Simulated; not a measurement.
# PrSb, a composed functional: a self-consistent calculation at fixed positions

Program: an electronic-structure code (development build), plane waves with its own PAW datasets. The cell is a known structure type with other elements put in, then strained and with its atoms displaced. It was generated, and needn't be a real material.

## Input

Lengths are in Å, energies in eV and positions fractional. Keys for the starting density, mixing and convergence are left out.

```yaml
crystal:
  lattice:
    - [0.010991, 3.100691, 3.069644]
    - [3.113061, 0.013804, 3.066831]
    - [3.125636, 3.110453, 0.001229]
  atoms:
    - { symbol: Pr, position: [0.88975, 0.092485, 0.001792] }
    - { symbol: Sb, position: [0.597723, 0.523404, 0.424898] }
kpoints:
  mp_grid: { grid: [5, 5, 5], shift: [0.0, 0.5, 0.0] }
magnetization:
  spin_polarized: false
scf:
  occupations: { method: fermi_dirac }
  lower_state_search: standard
hamiltonian:
  pseudopotentials: { kind: paw }
  xc: { exchange: r2scan, correlation: pbesol }
basis:
  ecutwfc: 500
```

## Result

- Free energy: -13467.1643 eV per cell, -6733.5821 eV per atom (its zero depends on the PAW datasets)
- Energy extrapolated to zero smearing: -13466.9849 eV per cell
- Valence electrons: 28
- k-points at the start of the run: 63
- Spin: not polarised

Electrons near each atom are the smooth valence density's integral over a sphere (radii in Å: Pr 1.40, Sb 1.40). The spheres may overlap, only waves up to 11 Å⁻¹ are summed, and the values aren't ionic charges.

| Atom | Electrons |
|---|---|
| Pr 1 | 10.59 |
| Sb 2 | 13.55 |

Long-wave Fourier components of the smooth valence density, as its integral over the cell times exp(-iG·r), in electrons:

| h k l | d, Å | Re | Im |
|---|---|---|---|
| 1 1 1 | 3.582 | -2.93 | 3.63 |
| 0 0 1 | 3.580 | -2.20 | -4.75 |
| 1 0 0 | 3.565 | -3.07 | 10.4 |
| 0 1 0 | 3.561 | -4.34 | -2.29 |
| 0 1 1 | 3.114 | 13.6 | -0.29 |
| 1 0 1 | 3.099 | 13.6 | 2.33 |
| 1 1 0 | 3.068 | 12.3 | -5.68 |
| 1 1 2 | 2.205 | 9.50 | 1.45 |
| 1 -1 0 | 2.188 | 6.67 | 0.07 |
| 1 0 -1 | 2.186 | 5.36 | -3.69 |
| 1 2 1 | 2.185 | 8.51 | -4.13 |
| 2 1 1 | 2.181 | 6.14 | -2.85 |
| 0 1 -1 | 2.179 | 7.76 | -5.35 |
| 0 1 2 | 1.878 | -2.07 | -4.94 |

This state isn't known to be the ground state.
